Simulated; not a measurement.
# O6Fe2B2, RPBE: a self-consistent calculation at fixed positions

Program: an electronic-structure code (development build), plane waves with its own PAW datasets. The cell is a known structure type with other elements put in, at an estimated volume. It was generated, and needn't be a real material.

## Input

Lengths are in Å, energies in eV and positions fractional. Keys for the starting density, mixing and convergence are left out.

```yaml
crystal:
  lattice:
    - [4.36601081, 0.0, 0.0]
    - [0.0, 7.29785718, 0.0]
    - [0.0, 0.0, 2.69386685]
  atoms:
    - { symbol: O, position: [0.2672, 0.0753, 0.5] }
    - { symbol: O, position: [0.7328, 0.9247, 0.5] }
    - { symbol: O, position: [0.2672, 0.4247, 0.5] }
    - { symbol: O, position: [0.7328, 0.5753, 0.5] }
    - { symbol: Fe, position: [0.5, 0.0, 0.0] }
    - { symbol: Fe, position: [0.5, 0.5, 0.0] }
    - { symbol: B, position: [0.0515, 0.25, 0.5] }
    - { symbol: B, position: [0.9485, 0.75, 0.5] }
    - { symbol: O, position: [0.8425, 0.25, 0.0] }
    - { symbol: O, position: [0.1575, 0.75, 0.0] }
kpoints:
  mp_grid: { grid: [4, 3, 7], shift: [0.5, 0.5, 0.5] }
magnetization:
  spin_polarized: false
scf:
  occupations: { method: cold, width: 0.0143 }
  lower_state_search: "off"
hamiltonian:
  pseudopotentials: { kind: paw }
  xc: rpbe
basis:
  ecutwfc: 420
```

## Result

- Free energy: -12697.8488 eV per cell, -1269.7849 eV per atom (its zero depends on the PAW datasets)
- Energy extrapolated to zero smearing: -12697.8487 eV per cell
- Valence electrons: 74
- k-points at the start of the run: 16
- Spin: not polarised

Electrons near each atom are the smooth valence density's integral over a sphere (radii in Å: O 0.95, Fe 1.40, B 1.15). The spheres may overlap, only waves up to 11 Å⁻¹ are summed, and the values aren't ionic charges.

| Atom | Electrons |
|---|---|
| O 1 | 5.89 |
| O 2 | 5.89 |
| O 3 | 5.89 |
| O 4 | 5.89 |
| Fe 5 | 17.54 |
| Fe 6 | 17.54 |
| B 7 | 3.62 |
| B 8 | 3.62 |
| O 9 | 5.71 |
| O 10 | 5.71 |

Long-wave Fourier components of the smooth valence density, as its integral over the cell times exp(-iG·r), in electrons:

| h k l | d, Å | Re | Im |
|---|---|---|---|
| 1 0 0 | 4.366 | -19.7 | 0.00 |
| 1 1 0 | 3.747 | -1.75 | 0.00 |
| 1 -1 0 | 3.747 | 1.75 | 0.00 |
| 0 2 0 | 3.649 | 23.7 | 0.00 |
| 1 2 0 | 2.800 | -29.3 | 0.00 |
| 1 -2 0 | 2.800 | -29.3 | 0.00 |
| 0 0 1 | 2.694 | 11.1 | 0.00 |
| 1 0 1 | 2.293 | -14.7 | 0.00 |
| 1 0 -1 | 2.293 | -14.7 | 0.00 |
| 1 1 1 | 2.187 | 12.2 | 0.00 |
| 1 1 -1 | 2.187 | 12.2 | 0.00 |
| 1 -1 1 | 2.187 | -12.2 | 0.00 |
| 1 -1 -1 | 2.187 | -12.2 | 0.00 |
| 2 0 0 | 2.183 | 3.34 | 0.00 |

This state isn't known to be the ground state.
